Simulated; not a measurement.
# Br4Ca2LiRhF6, PBE: a self-consistent calculation at fixed positions

Program: an electronic-structure code (development build), plane waves with its own PAW datasets. The cell is a stack of two films. It was generated, and needn't be a real material.

## Input

Lengths are in Å, energies in eV and positions fractional. Keys for the starting density, mixing and convergence are left out.

```yaml
crystal:
  lattice:
    - [5.905898, -0.08182, 0.040779]
    - [0.064085, -4.654759, 0.033265]
    - [0.074837, -0.077941, 10.93558]
  atoms:
    - { symbol: Br, position: [0.233875, 0.097236, 0.375305] }
    - { symbol: Br, position: [0.69387, 0.097597, 0.596698] }
    - { symbol: Br, position: [0.74984, 0.590806, 0.274771] }
    - { symbol: Br, position: [0.199662, 0.614377, 0.053129] }
    - { symbol: Ca, position: [0.978183, 0.093377, 0.159844] }
    - { symbol: Ca, position: [0.460578, 0.585191, 0.486704] }
    - { symbol: Li, position: [0.007442, 0.906861, 0.764702] }
    - { symbol: Rh, position: [0.50961, 0.409912, 0.752342] }
    - { symbol: F, position: [0.208756, 0.232192, 0.800337] }
    - { symbol: F, position: [0.330563, 0.71663, 0.718598] }
    - { symbol: F, position: [0.028657, 0.75593, 0.926569] }
    - { symbol: F, position: [0.786727, 0.567989, 0.725366] }
    - { symbol: F, position: [0.685133, 0.095487, 0.806673] }
    - { symbol: F, position: [0.540888, 0.53733, 0.911243] }
kpoints:
  mp_grid: { grid: [3, 4, 2], shift: [0.5, 0.5, 0.0] }
magnetization:
  spin_polarized: false
scf:
  occupations: { method: fermi_dirac }
  lower_state_search: "off"
hamiltonian:
  pseudopotentials: { kind: paw }
  xc: pbe
basis:
  ecutwfc: 420
```

## Result

- Free energy: -26229.2782 eV per cell, -1873.5199 eV per atom (its zero depends on the PAW datasets)
- Energy extrapolated to zero smearing: -26229.1509 eV per cell
- Valence electrons: 110
- k-points at the start of the run: 12
- Spin: not polarised

Electrons near each atom are the smooth valence density's integral over a sphere (radii in Å: Br 1.40, Ca 1.40, Li 1.40, Rh 1.40, F 0.96). The spheres may overlap, only waves up to 11 Å⁻¹ are summed, and the values aren't ionic charges.

| Atom | Electrons |
|---|---|
| Br 1 | 6.13 |
| Br 2 | 6.20 |
| Br 3 | 6.13 |
| Br 4 | 6.30 |
| Ca 5 | 8.35 |
| Ca 6 | 8.37 |
| Li 7 | 3.15 |
| Rh 8 | 17.44 |
| F 9 | 6.67 |
| F 10 | 6.79 |
| F 11 | 6.69 |
| F 12 | 6.75 |
| F 13 | 6.76 |
| F 14 | 6.70 |

Long-wave Fourier components of the smooth valence density, as its integral over the cell times exp(-iG·r), in electrons:

| h k l | d, Å | Re | Im |
|---|---|---|---|
| 0 0 1 | 10.934 | 5.49 | 34.3 |
| 1 0 0 | 5.904 | -14.3 | 0.84 |
| 0 0 2 | 5.467 | -27.2 | 8.78 |
| 1 0 1 | 5.224 | 11.0 | -25.2 |
| 1 0 -1 | 5.166 | 18.0 | 19.7 |
| 0 1 0 | 4.653 | -16.6 | 0.48 |
| 0 1 1 | 4.303 | 2.16 | -10.8 |
| 0 1 -1 | 4.260 | -4.08 | 16.6 |
| 1 0 2 | 4.038 | 8.83 | -15.2 |
| 1 0 -2 | 3.985 | 0.13 | -1.86 |
| 1 1 0 | 3.704 | 26.7 | 2.69 |
| 0 0 3 | 3.645 | -9.89 | -19.8 |
| 1 -1 0 | 3.607 | 21.4 | -5.52 |
| 0 1 2 | 3.568 | 2.52 | 8.98 |

This state isn't known to be the ground state.
